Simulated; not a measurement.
# Co2Ge4, PBE: a self-consistent calculation at fixed positions

Program: an electronic-structure code (development build), plane waves with its own PAW datasets. The cell is a known structure type with other elements put in, then strained and with its atoms displaced. It was generated, and needn't be a real material.

## Input

Lengths are in Å, energies in eV and positions fractional. Keys for the starting density, mixing and convergence are left out.

```yaml
crystal:
  lattice:
    - [-0.015721, 4.731349, 0.032072]
    - [0.00025, -2.336083, 4.377602]
    - [4.171037, 2.352007, 0.008864]
  atoms:
    - { symbol: Co, position: [0.999218, 0.997402, 0.001872] }
    - { symbol: Co, position: [0.2493, 0.498117, 0.505525] }
    - { symbol: Ge, position: [0.676255, 0.017492, 0.654558] }
    - { symbol: Ge, position: [0.311887, 0.001022, 0.32533] }
    - { symbol: Ge, position: [0.587021, 0.494614, 0.83645] }
    - { symbol: Ge, position: [0.917088, 0.502533, 0.161189] }
kpoints:
  mp_grid: { grid: [5, 4, 4], shift: [0.0, 0.5, 0.0] }
magnetization:
  spin_polarized: false
scf:
  occupations: { method: fermi_dirac }
  lower_state_search: "off"
hamiltonian:
  pseudopotentials: { kind: paw }
  xc: pbe
basis:
  ecutwfc: 420
```

## Result

- Free energy: -27430.6537 eV per cell, -4571.7756 eV per atom (its zero depends on the PAW datasets)
- Energy extrapolated to zero smearing: -27430.5724 eV per cell
- Valence electrons: 90
- k-points at the start of the run: 40
- Spin: not polarised

Electrons near each atom are the smooth valence density's integral over a sphere (radii in Å: Co 1.39, Ge 1.40). The spheres may overlap, only waves up to 11 Å⁻¹ are summed, and the values aren't ionic charges.

| Atom | Electrons |
|---|---|
| Co 1 | 16.70 |
| Co 2 | 16.67 |
| Ge 3 | 13.13 |
| Ge 4 | 13.13 |
| Ge 5 | 13.12 |
| Ge 6 | 13.15 |

Long-wave Fourier components of the smooth valence density, as its integral over the cell times exp(-iG·r), in electrons:

| h k l | d, Å | Re | Im |
|---|---|---|---|
| 0 1 0 | 4.393 | -0.06 | -1.47 |
| 0 0 1 | 4.179 | 0.30 | -0.31 |
| 1 0 0 | 3.756 | 5.22 | -3.21 |
| 1 0 1 | 3.734 | 2.03 | 2.50 |
| 1 -1 0 | 3.718 | 3.90 | 1.38 |
| 1 -1 1 | 3.705 | 2.21 | -6.42 |
| 0 1 -1 | 3.033 | 4.13 | 2.26 |
| 0 1 1 | 3.023 | 6.62 | -0.43 |
| 1 1 0 | 2.404 | 4.70 | 3.24 |
| 1 1 1 | 2.396 | 0.56 | -3.18 |
| 1 -2 0 | 2.374 | 2.71 | -3.39 |
| 1 -2 1 | 2.373 | 3.54 | 1.74 |
| 2 -1 1 | 2.365 | -0.40 | 3.86 |
| 1 0 -1 | 2.328 | 27.0 | 26.9 |

This state isn't known to be the ground state.
